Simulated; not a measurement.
# F6Cs2Cu, PBE: a self-consistent calculation at fixed positions

Program: an electronic-structure code (development build), plane waves with its own PAW datasets. The cell is strained, with displaced atoms. It was generated, and needn't be a real material.

## Input

Lengths are in Å, energies in eV and positions fractional. Keys for the starting density, mixing and convergence are left out.

```yaml
crystal:
  lattice:
    - [-3.090131, 3.107952, 4.45125]
    - [3.153172, -3.116323, 4.501781]
    - [3.156824, 3.183016, -4.457174]
  atoms:
    - { symbol: F, position: [0.205994, 0.195746, 0.999324] }
    - { symbol: F, position: [0.80295, 0.801237, 0.993469] }
    - { symbol: F, position: [0.196308, 0.198962, 0.392222] }
    - { symbol: F, position: [0.194617, 0.795423, 0.001814] }
    - { symbol: F, position: [0.809148, 0.80561, 0.612719] }
    - { symbol: F, position: [0.805382, 0.202029, 0.005792] }
    - { symbol: Cs, position: [0.752944, 0.247406, 0.498063] }
    - { symbol: Cs, position: [0.25708, 0.753846, 0.50369] }
    - { symbol: Cu, position: [0.995531, 0.997699, 0.995313] }
kpoints:
  mp_grid: { grid: [4, 4, 4], shift: [0.5, 0.5, 0.5] }
magnetization:
  spin_polarized: false
scf:
  occupations: { method: cold, width: 0.0269 }
  lower_state_search: "off"
hamiltonian:
  pseudopotentials: { kind: paw }
  xc: pbe
basis:
  ecutwfc: 420
```

## Result

- Free energy: -22817.3946 eV per cell, -2535.2661 eV per atom (its zero depends on the PAW datasets)
- Energy extrapolated to zero smearing: -22817.3943 eV per cell
- Valence electrons: 79
- k-points at the start of the run: 32
- Spin: not polarised

Electrons near each atom are the smooth valence density's integral over a sphere (radii in Å: F 0.96, Cs 1.40, Cu 1.40). The spheres may overlap, only waves up to 11 Å⁻¹ are summed, and the values aren't ionic charges.

| Atom | Electrons |
|---|---|
| F 1 | 6.67 |
| F 2 | 6.71 |
| F 3 | 6.68 |
| F 4 | 6.69 |
| F 5 | 6.72 |
| F 6 | 6.70 |
| Cs 7 | 6.68 |
| Cs 8 | 6.68 |
| Cu 9 | 21.50 |

Long-wave Fourier components of the smooth valence density, as its integral over the cell times exp(-iG·r), in electrons:

| h k l | d, Å | Re | Im |
|---|---|---|---|
| 0 1 0 | 5.191 | 29.3 | 0.23 |
| 0 1 -1 | 5.152 | 29.7 | -0.18 |
| 1 0 0 | 5.141 | 29.5 | 0.26 |
| 1 0 -1 | 5.123 | 29.4 | -0.14 |
| 0 0 1 | 4.502 | 21.2 | 0.67 |
| 1 1 -1 | 4.476 | 20.9 | 1.14 |
| 1 -1 0 | 4.408 | 20.8 | 0.08 |
| 1 1 0 | 3.188 | 14.7 | 0.91 |
| 1 1 -2 | 3.161 | 14.9 | 0.79 |
| 0 2 -1 | 3.159 | 14.3 | -0.51 |
| 1 -1 -1 | 3.154 | 14.4 | -1.30 |
| 1 -1 1 | 3.145 | 14.8 | 0.68 |
| 2 0 -1 | 3.123 | 14.4 | 0.31 |
| 0 1 1 | 2.720 | 10.5 | 0.92 |

This state isn't known to be the ground state.
